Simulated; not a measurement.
# BiBa2Sb2, PBE with spin-orbit coupling: a self-consistent calculation at fixed positions

Program: an electronic-structure code (development build), plane waves with its own PAW datasets. The cell is strained, with displaced atoms. It was generated, and needn't be a real material.

## Input

Lengths are in Å, energies in eV and positions fractional. Keys for the starting density, mixing and convergence are left out.

```yaml
crystal:
  lattice:
    - [-2.51046, 4.167399, 5.188989]
    - [4.984465, -0.071228, 0.037627]
    - [2.396442, 3.751174, -4.921083]
  atoms:
    - { symbol: Bi, position: [0.07517, 0.007173, 0.983112] }
    - { symbol: Ba, position: [0.709557, 0.207128, 0.301839] }
    - { symbol: Ba, position: [0.247978, 0.805345, 0.640493] }
    - { symbol: Sb, position: [0.652477, 0.385359, 0.679276] }
    - { symbol: Sb, position: [0.239413, 0.451775, 0.243778] }
kpoints:
  mp_grid: { grid: [3, 4, 3], shift: [0.0, 0.5, 0.5] }
magnetization:
  noncollinear: true
  spin_orbit: true
scf:
  occupations: { method: fermi_dirac, width: 0.0319 }
hamiltonian:
  pseudopotentials: { kind: paw_fr }
  xc: pbe
basis:
  ecutwfc: 420
```

## Result

- Free energy: -37324.0263 eV per cell, -7464.8053 eV per atom (its zero depends on the PAW datasets)
- Energy extrapolated to zero smearing: -37324.0211 eV per cell
- Valence electrons: 65
- k-points at the start of the run: 18
- Spin: spinor wavefunctions, with every site's spin moment under 0.01 μB

Electrons near each atom are the smooth valence density's integral over a sphere (radii in Å: Bi 1.40, Ba 1.40, Sb 1.40). The spheres may overlap, only waves up to 11 Å⁻¹ are summed, and the values aren't ionic charges.

| Atom | Electrons |
|---|---|
| Bi 1 | 12.87 |
| Ba 2 | 7.36 |
| Ba 3 | 7.38 |
| Sb 4 | 13.10 |
| Sb 5 | 13.11 |

Long-wave Fourier components of the smooth valence density, as its integral over the cell times exp(-iG·r), in electrons:

| h k l | d, Å | Re | Im |
|---|---|---|---|
| 1 0 0 | 6.447 | 2.86 | -8.38 |
| 0 0 1 | 6.035 | 0.44 | -1.05 |
| 1 0 -1 | 5.065 | 23.6 | -3.47 |
| 0 1 0 | 4.501 | -5.25 | -11.8 |
| 1 -1 -1 | 4.442 | -7.90 | 3.62 |
| 1 -1 0 | 4.272 | 0.43 | -6.63 |
| 0 1 1 | 4.160 | 6.58 | 5.30 |
| 1 0 1 | 3.951 | 2.31 | -11.4 |
| 2 -1 -1 | 3.302 | 14.4 | -6.64 |
| 1 1 0 | 3.296 | 20.6 | 3.11 |
| 0 1 -1 | 3.230 | 13.6 | -2.42 |
| 2 0 0 | 3.224 | -14.8 | -19.1 |
| 2 0 -1 | 3.184 | 3.64 | -9.33 |
| 1 -1 -2 | 3.139 | 16.4 | -9.80 |

This state isn't known to be the ground state.
